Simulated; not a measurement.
# ErInNi4, a composed functional: a self-consistent calculation at fixed positions

Program: an electronic-structure code (development build), plane waves with its own PAW datasets. The cell is a known structure type with other elements put in, then strained and with its atoms displaced. It was generated, and needn't be a real material.

## Input

Lengths are in Å, energies in eV and positions fractional. Keys for the starting density, mixing and convergence are left out.

```yaml
crystal:
  lattice:
    - [0.12701, 3.559864, 3.524835]
    - [3.696534, 0.047289, 3.604556]
    - [3.585322, 3.528372, 0.158502]
  atoms:
    - { symbol: Er, position: [0.752255, 0.760291, 0.708797] }
    - { symbol: In, position: [0.009224, 0.974422, 0.009586] }
    - { symbol: Ni, position: [0.383879, 0.413246, 0.341092] }
    - { symbol: Ni, position: [0.871022, 0.373742, 0.361439] }
    - { symbol: Ni, position: [0.373833, 0.366114, 0.866378] }
    - { symbol: Ni, position: [0.36473, 0.901868, 0.370684] }
kpoints:
  mp_grid: { grid: [5, 5, 5], shift: [0.5, 0.0, 0.0] }
magnetization:
  spin_polarized: false
scf:
  occupations: { method: fermi_dirac }
  lower_state_search: standard
hamiltonian:
  pseudopotentials: { kind: paw }
  xc: { exchange: r2scan, correlation: pbe }
basis:
  ecutwfc: 500
```

## Result

- Free energy: -41086.0864 eV per cell, -6847.6811 eV per atom (its zero depends on the PAW datasets)
- Energy extrapolated to zero smearing: -41085.8402 eV per cell
- Valence electrons: 107
- k-points at the start of the run: 63
- Spin: not polarised

Electrons near each atom are the smooth valence density's integral over a sphere (radii in Å: Er 1.40, In 1.40, Ni 1.38). The spheres may overlap, only waves up to 11 Å⁻¹ are summed, and the values aren't ionic charges.

| Atom | Electrons |
|---|---|
| Er 1 | 20.12 |
| In 2 | 11.57 |
| Ni 3 | 17.81 |
| Ni 4 | 17.81 |
| Ni 5 | 17.80 |
| Ni 6 | 17.82 |

Long-wave Fourier components of the smooth valence density, as its integral over the cell times exp(-iG·r), in electrons:

| h k l | d, Å | Re | Im |
|---|---|---|---|
| 1 1 1 | 4.200 | -11.7 | 2.46 |
| 0 1 0 | 4.125 | -11.2 | -2.84 |
| 1 0 0 | 4.004 | -12.2 | -5.04 |
| 0 0 1 | 3.955 | -13.5 | -8.41 |
| 0 1 1 | 3.571 | -8.57 | -2.08 |
| 1 0 1 | 3.520 | -8.07 | -5.02 |
| 1 1 0 | 3.479 | -5.02 | 1.55 |
| 1 2 1 | 2.580 | 20.1 | 13.6 |
| 1 1 2 | 2.511 | 17.8 | 3.45 |
| 1 -1 0 | 2.503 | 18.9 | -2.12 |
| 2 1 1 | 2.502 | 18.9 | 3.32 |
| 0 1 -1 | 2.447 | 16.7 | -6.53 |
| 1 0 -1 | 2.412 | 17.4 | -4.76 |
| 1 2 2 | 2.194 | 19.4 | 24.4 |

This state isn't known to be the ground state.
